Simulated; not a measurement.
# W4Zr2, PBE: a self-consistent calculation at fixed positions

Program: an electronic-structure code (development build), plane waves with its own PAW datasets. The cell is strained, with displaced atoms. It was generated, and needn't be a real material.

## Input

Lengths are in Å, energies in eV and positions fractional. Keys for the starting density, mixing and convergence are left out.

```yaml
crystal:
  lattice:
    - [0.088308, 3.811578, 3.832273]
    - [3.874494, 0.04177, 3.87881]
    - [3.853902, 3.837524, 0.062362]
  atoms:
    - { symbol: W, position: [0.677247, 0.592601, 0.593502] }
    - { symbol: W, position: [0.163709, 0.632051, 0.586116] }
    - { symbol: W, position: [0.664843, 0.563209, 0.15984] }
    - { symbol: W, position: [0.605561, 0.150233, 0.660063] }
    - { symbol: Zr, position: [0.961256, 0.026262, 0.994075] }
    - { symbol: Zr, position: [0.256915, 0.276603, 0.182723] }
kpoints:
  mp_grid: { grid: [4, 4, 4], shift: [0.0, 0.5, 0.5] }
magnetization:
  spin_polarized: false
scf:
  occupations: { method: fermi_dirac }
  lower_state_search: "off"
hamiltonian:
  pseudopotentials: { kind: paw }
  xc: pbe
basis:
  ecutwfc: 420
```

## Result

- Free energy: -49904.6233 eV per cell, -8317.4372 eV per atom (its zero depends on the PAW datasets)
- Energy extrapolated to zero smearing: -49904.5467 eV per cell
- Valence electrons: 80
- k-points at the start of the run: 32
- Spin: not polarised

Electrons near each atom are the smooth valence density's integral over a sphere (radii in Å: W 1.40, Zr 1.40). The spheres may overlap, only waves up to 11 Å⁻¹ are summed, and the values aren't ionic charges.

| Atom | Electrons |
|---|---|
| W 1 | 12.78 |
| W 2 | 12.74 |
| W 3 | 12.88 |
| W 4 | 12.89 |
| Zr 5 | 10.07 |
| Zr 6 | 10.18 |

Long-wave Fourier components of the smooth valence density, as its integral over the cell times exp(-iG·r), in electrons:

| h k l | d, Å | Re | Im |
|---|---|---|---|
| 1 1 1 | 4.480 | -11.0 | -1.71 |
| 0 1 0 | 4.415 | -12.0 | -0.92 |
| 0 0 1 | 4.384 | -5.39 | 3.56 |
| 1 0 0 | 4.344 | -4.68 | 9.06 |
| 1 1 0 | 3.823 | 3.26 | 1.95 |
| 0 1 1 | 3.818 | 7.60 | -2.72 |
| 1 0 1 | 3.803 | 2.33 | -1.60 |
| 1 2 1 | 2.741 | 11.1 | 2.29 |
| 1 1 2 | 2.719 | 9.04 | 2.43 |
| 2 1 1 | 2.701 | 10.0 | 3.15 |
| 0 1 -1 | 2.691 | 10.2 | -9.70 |
| 1 -1 0 | 2.671 | 7.95 | -4.88 |
| 1 0 -1 | 2.664 | 9.00 | 0.80 |
| 1 2 2 | 2.332 | 11.4 | -10.7 |

This state isn't known to be the ground state.
